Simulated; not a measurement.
# TiNi2, a composed functional +U: a self-consistent calculation at fixed positions

Program: an electronic-structure code (development build), plane waves with its own PAW datasets. The cell is a known structure type with other elements put in, at an estimated volume. It was generated, and needn't be a real material.

## Input

Lengths are in Å, energies in eV and positions fractional. Keys for the starting density, mixing and convergence are left out.

```yaml
crystal:
  lattice:
    - [0.0, 2.85425756, 2.85425756]
    - [2.85425756, 0.0, 2.85425756]
    - [2.85425756, 2.85425756, 0.0]
  atoms:
    - { symbol: Ti, position: [0.0, 0.0, 0.0] }
    - { symbol: Ni, position: [0.25, 0.25, 0.25] }
    - { symbol: Ni, position: [0.75, 0.75, 0.75] }
kpoints:
  mp_grid: { grid: [6, 6, 6], shift: [0.0, 0.0, 0.0] }
magnetization:
  spin_polarized: false
scf:
  occupations: { method: fermi_dirac }
  lower_state_search: "off"
hamiltonian:
  pseudopotentials: { kind: paw }
  xc: { exchange: { pbe: 0.28, rpw86: 0.72 }, correlation: pbe }
  hubbard:
    projectors: all-electron-ortho-atomic
    sites:
      - { species: Ni, l: d, u: 4.03, j: 0.57 }
      - { species: Ti, l: d, u: 2.28, j: 0.85 }
basis:
  ecutwfc: 420
```

## Result

- Free energy: -14228.6218 eV per cell, -4742.8739 eV per atom (its zero depends on the PAW datasets)
- Energy extrapolated to zero smearing: -14228.5784 eV per cell
- Valence electrons: 48
- k-points at the start of the run: 16
- Spin: not polarised

Electrons near each atom are the smooth valence density's integral over a sphere (radii in Å: Ti 1.40, Ni 1.38). The spheres may overlap, only waves up to 11 Å⁻¹ are summed, and the values aren't ionic charges.

| Atom | Electrons |
|---|---|
| Ti 1 | 11.06 |
| Ni 2 | 17.59 |
| Ni 3 | 17.59 |

Eigenvalues of the Hubbard occupation matrices (for one spin):

- Ti 1 3d: 0.20 0.20 0.34 0.34 0.34
- Ni 2 3d: 0.86 0.86 0.92 0.92 0.92
- Ni 3 3d: 0.86 0.86 0.92 0.92 0.92

Long-wave Fourier components of the smooth valence density, as its integral over the cell times exp(-iG·r), in electrons:

| h k l | d, Å | Re | Im |
|---|---|---|---|
| 0 0 1 | 3.296 | 7.70 | 0.00 |
| 0 1 0 | 3.296 | 7.70 | 0.00 |
| 1 0 0 | 3.296 | 7.70 | 0.00 |
| 1 1 1 | 3.296 | 7.70 | 0.00 |
| 0 1 1 | 2.854 | -19.7 | 0.00 |
| 1 0 1 | 2.854 | -19.7 | 0.00 |
| 1 1 0 | 2.854 | -19.7 | 0.00 |
| 0 1 -1 | 2.018 | 26.1 | 0.00 |
| 1 0 -1 | 2.018 | 26.1 | 0.00 |
| 1 1 2 | 2.018 | 26.1 | 0.00 |
| 1 2 1 | 2.018 | 26.1 | 0.00 |
| 1 -1 0 | 2.018 | 26.1 | 0.00 |
| 2 1 1 | 2.018 | 26.1 | 0.00 |
| 0 1 2 | 1.721 | 3.81 | 0.00 |

This state isn't known to be the ground state.
